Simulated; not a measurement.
# Eu2Bi4Mg4, PBE: a self-consistent calculation at fixed positions

Program: an electronic-structure code (development build), plane waves with its own PAW datasets. The cell matches entry 4326719 of the Crystallography Open Database, at 0.980 times its volume per atom.

## Input

Lengths are in Å, energies in eV and positions fractional. Keys for the starting density, mixing and convergence are left out.

```yaml
crystal:
  lattice:
    - [2.36979688, 4.10461176, 0.0]
    - [-2.36979688, 4.10461176, 7.78393547]
    - [4.73959376, 0.0, 7.78393547]
  atoms:
    - { symbol: Eu, position: [0.0, 0.0, 0.0] }
    - { symbol: Eu, position: [0.5, 0.5, 0.5] }
    - { symbol: Bi, position: [0.37504, 0.95826, 0.29166] }
    - { symbol: Bi, position: [0.87504, 0.45826, 0.79166] }
    - { symbol: Bi, position: [0.12496, 0.54174, 0.20834] }
    - { symbol: Bi, position: [0.62496, 0.04174, 0.70834] }
    - { symbol: Mg, position: [0.1862, 0.1471, 0.4805] }
    - { symbol: Mg, position: [0.6862, 0.6471, 0.9805] }
    - { symbol: Mg, position: [0.3138, 0.3529, 0.0195] }
    - { symbol: Mg, position: [0.8138, 0.8529, 0.5195] }
kpoints:
  mp_grid: { grid: [4, 3, 3], shift: [0.0, 0.5, 0.5] }
magnetization:
  spin_polarized: true
scf:
  occupations: { method: fermi_dirac }
hamiltonian:
  pseudopotentials: { kind: paw }
  xc: pbe
basis:
  ecutwfc: 420
```

## Result

- Free energy: -74820.0271 eV per cell, -7482.0027 eV per atom (its zero depends on the PAW datasets)
- Energy extrapolated to zero smearing: -74819.9767 eV per cell
- Valence electrons: 134
- k-points at the start of the run: 19
- Spin: collinear
- Total spin moment of the cell: about 14.0 μB

Electrons near each atom are the smooth valence density's integral over a sphere (radii in Å: Eu 1.40, Bi 1.40, Mg 1.40). The spheres may overlap, only waves up to 11 Å⁻¹ are summed, and the values aren't ionic charges. The spin moments are the program's own, from other spheres that don't overlap.

| Atom | Electrons | Spin moment, μB |
|---|---|---|
| Eu 1 | 14.78 | 6.87 |
| Eu 2 | 14.78 | 6.87 |
| Bi 3 | 13.07 | -0.02 |
| Bi 4 | 13.07 | -0.02 |
| Bi 5 | 13.07 | -0.02 |
| Bi 6 | 13.07 | -0.02 |
| Mg 7 | 8.89 | -0.01 |
| Mg 8 | 8.89 | -0.01 |
| Mg 9 | 8.89 | -0.01 |
| Mg 10 | 8.89 | -0.01 |

Long-wave Fourier components of the smooth valence density, as its integral over the cell times exp(-iG·r), in electrons:

| h k l | d, Å | Re | Im |
|---|---|---|---|
| 0 1 1 | 7.784 | 4.75 | 0.00 |
| 1 0 1 | 4.105 | -12.7 | 0.00 |
| 1 1 0 | 4.105 | -12.7 | 0.00 |
| 0 1 -1 | 4.105 | -12.7 | 0.00 |
| 0 2 2 | 3.892 | -17.9 | 0.00 |
| 1 1 2 | 3.631 | 47.2 | 0.00 |
| 1 2 1 | 3.631 | 19.0 | 0.00 |
| 1 -1 0 | 3.631 | 19.0 | 0.00 |
| 1 0 -1 | 3.631 | 47.2 | 0.00 |
| 0 2 0 | 3.631 | 47.2 | 0.00 |
| 0 0 2 | 3.631 | 19.0 | 0.00 |
| 1 2 3 | 2.824 | 57.4 | 0.00 |
| 1 3 2 | 2.824 | 9.87 | 0.00 |
| 1 -2 -1 | 2.824 | 9.87 | 0.00 |

This state isn't known to be the ground state.
